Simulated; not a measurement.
# ClF3V, PBEsol with spin-orbit coupling: a self-consistent calculation at fixed positions

Program: an electronic-structure code (development build), plane waves with its own PAW datasets. The cell is a known structure type with other elements put in, then strained and with its atoms displaced. It was generated, and needn't be a real material.

## Input

Lengths are in Å, energies in eV and positions fractional. Keys for the starting density, mixing and convergence are left out.

```yaml
crystal:
  lattice:
    - [3.953209, -0.056165, 0.020282]
    - [-0.056165, 3.80113, 0.037606]
    - [0.020282, 0.037606, 3.965955]
  atoms:
    - { symbol: Cl, position: [0.999587, 0.993759, 0.997272] }
    - { symbol: F, position: [0.522874, 0.495825, 0.986013] }
    - { symbol: F, position: [0.991205, 0.495798, 0.497547] }
    - { symbol: F, position: [0.504812, 0.99486, 0.489428] }
    - { symbol: V, position: [0.496185, 0.498423, 0.488044], spin: 2, spin_axis: [0.99989, -0.01421, 0.00513] }
kpoints:
  mp_grid: { grid: [5, 5, 5], shift: [0.0, 0.5, 0.5] }
magnetization:
  noncollinear: true
  spin_orbit: true
scf:
  occupations: { method: fermi_dirac, width: 0.0274 }
hamiltonian:
  pseudopotentials: { kind: paw_fr }
  xc: pbesol
basis:
  ecutwfc: 420
```

## Result

- Free energy: -6348.3746 eV per cell, -1269.6749 eV per atom (its zero depends on the PAW datasets)
- Energy extrapolated to zero smearing: -6348.3673 eV per cell
- Valence electrons: 41
- k-points at the start of the run: 125
- Spin: spinor wavefunctions
- Total spin moment of the cell: about (0.2, -1.0, -0.1) μB

Electrons near each atom are the smooth valence density's integral over a sphere (radii in Å: Cl 1.28, F 0.96, V 1.40). The spheres may overlap, only waves up to 11 Å⁻¹ are summed, and the values aren't ionic charges. The spin moments are the program's own, under a smooth weight round each atom that overlaps its neighbours', so an atom can show some of a neighbour's spin and they needn't add up to the total.

| Atom | Electrons | Spin moment (x, y, z), μB |
|---|---|---|
| Cl 1 | 6.07 | -0.10, 0.45, 0.04 |
| F 2 | 6.68 | 0.02, -0.08, -0.01 |
| F 3 | 6.69 | 0.02, -0.09, -0.01 |
| F 4 | 6.73 | 0.04, -0.16, -0.01 |
| V 5 | 12.71 | 0.34, -1.50, -0.12 |

Long-wave Fourier components of the smooth valence density, as its integral over the cell times exp(-iG·r), in electrons:

| h k l | d, Å | Re | Im |
|---|---|---|---|
| 0 0 1 | 3.965 | -10.8 | -0.59 |
| 1 0 0 | 3.952 | -10.7 | 1.17 |
| 0 1 0 | 3.799 | -10.7 | -0.03 |
| 1 0 1 | 2.814 | 5.65 | 0.92 |
| 1 0 -1 | 2.784 | 5.70 | 0.04 |
| 1 -1 0 | 2.780 | 5.53 | -0.71 |
| 0 1 1 | 2.771 | 5.60 | -0.06 |
| 0 1 -1 | 2.717 | 5.45 | 0.12 |
| 1 1 0 | 2.700 | 5.39 | -0.66 |
| 1 -1 -1 | 2.283 | 8.78 | -1.37 |
| 1 -1 1 | 2.269 | 8.91 | -0.77 |
| 1 1 1 | 2.254 | 8.85 | 0.03 |
| 1 1 -1 | 2.210 | 8.55 | -0.56 |
| 0 0 2 | 1.983 | 18.6 | 2.22 |

This state isn't known to be the ground state.
